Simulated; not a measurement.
# YPb2Ge2, PBE0: a self-consistent calculation at fixed positions

Program: an electronic-structure code (development build), plane waves with its own PAW datasets. The cell is a known structure type with other elements put in, at an estimated volume. It was generated, and needn't be a real material.

## Input

Lengths are in Å, energies in eV and positions fractional. Keys for the starting density, mixing and convergence are left out.

```yaml
crystal:
  lattice:
    - [0.0, 4.547706, 0.0]
    - [4.547706, 0.0, 0.0]
    - [2.273853, 2.273853, -5.561115]
  atoms:
    - { symbol: "Y", position: [0.0, 0.0, 0.0] }
    - { symbol: Pb, position: [0.75, 0.25, 0.5] }
    - { symbol: Pb, position: [0.25, 0.75, 0.5] }
    - { symbol: Ge, position: [0.375, 0.375, 0.25] }
    - { symbol: Ge, position: [0.625, 0.625, 0.75] }
kpoints:
  mp_grid: { grid: [3, 3, 2], shift: [0, 0, 0] }
magnetization:
  spin_polarized: false
scf:
  occupations: { method: fermi_dirac }
hamiltonian:
  pseudopotentials: { kind: paw }
  xc: pbe0
basis:
  ecutwfc: 420
```

## Result

The hybrid ran on the mesh above. Its free energy and density were then corrected to a 4×4×3 mesh, by adding the change that a PBE run showed between the two meshes.

- Free energy: -36254.0034 eV per cell, -7250.8007 eV per atom (its zero depends on the PAW datasets)
- Valence electrons: 67
- k-points at the start of the run: 8
- Spin: not polarised

Electrons near each atom are the smooth valence density's integral over a sphere (radii in Å: Y 1.40, Pb 1.40, Ge 1.40). The spheres may overlap, only waves up to 11 Å⁻¹ are summed, and the values aren't ionic charges.

| Atom | Electrons |
|---|---|
| Y 1 | 8.65 |
| Pb 2 | 12.38 |
| Pb 3 | 12.38 |
| Ge 4 | 13.13 |
| Ge 5 | 13.13 |

Long-wave Fourier components of the smooth valence density, as its integral over the cell times exp(-iG·r), in electrons:

| h k l | d, Å | Re | Im |
|---|---|---|---|
| 0 0 1 | 5.561 | -14.3 | 0.00 |
| 0 1 0 | 4.209 | -9.06 | 0.00 |
| 0 1 1 | 4.209 | -9.06 | 0.00 |
| 1 0 0 | 4.209 | -9.06 | 0.00 |
| 1 0 1 | 4.209 | -9.06 | 0.00 |
| 1 1 1 | 3.216 | 9.52 | 0.00 |
| 1 -1 0 | 3.216 | 9.60 | 0.00 |
| 0 1 2 | 2.873 | 18.2 | 0.00 |
| 0 1 -1 | 2.873 | 18.2 | 0.00 |
| 1 0 2 | 2.873 | 18.2 | 0.00 |
| 1 0 -1 | 2.873 | 18.2 | 0.00 |
| 1 1 0 | 2.784 | 18.5 | 0.00 |
| 1 1 2 | 2.784 | 18.4 | 0.00 |
| 1 -1 1 | 2.784 | 18.5 | 0.00 |

This state isn't known to be the ground state.
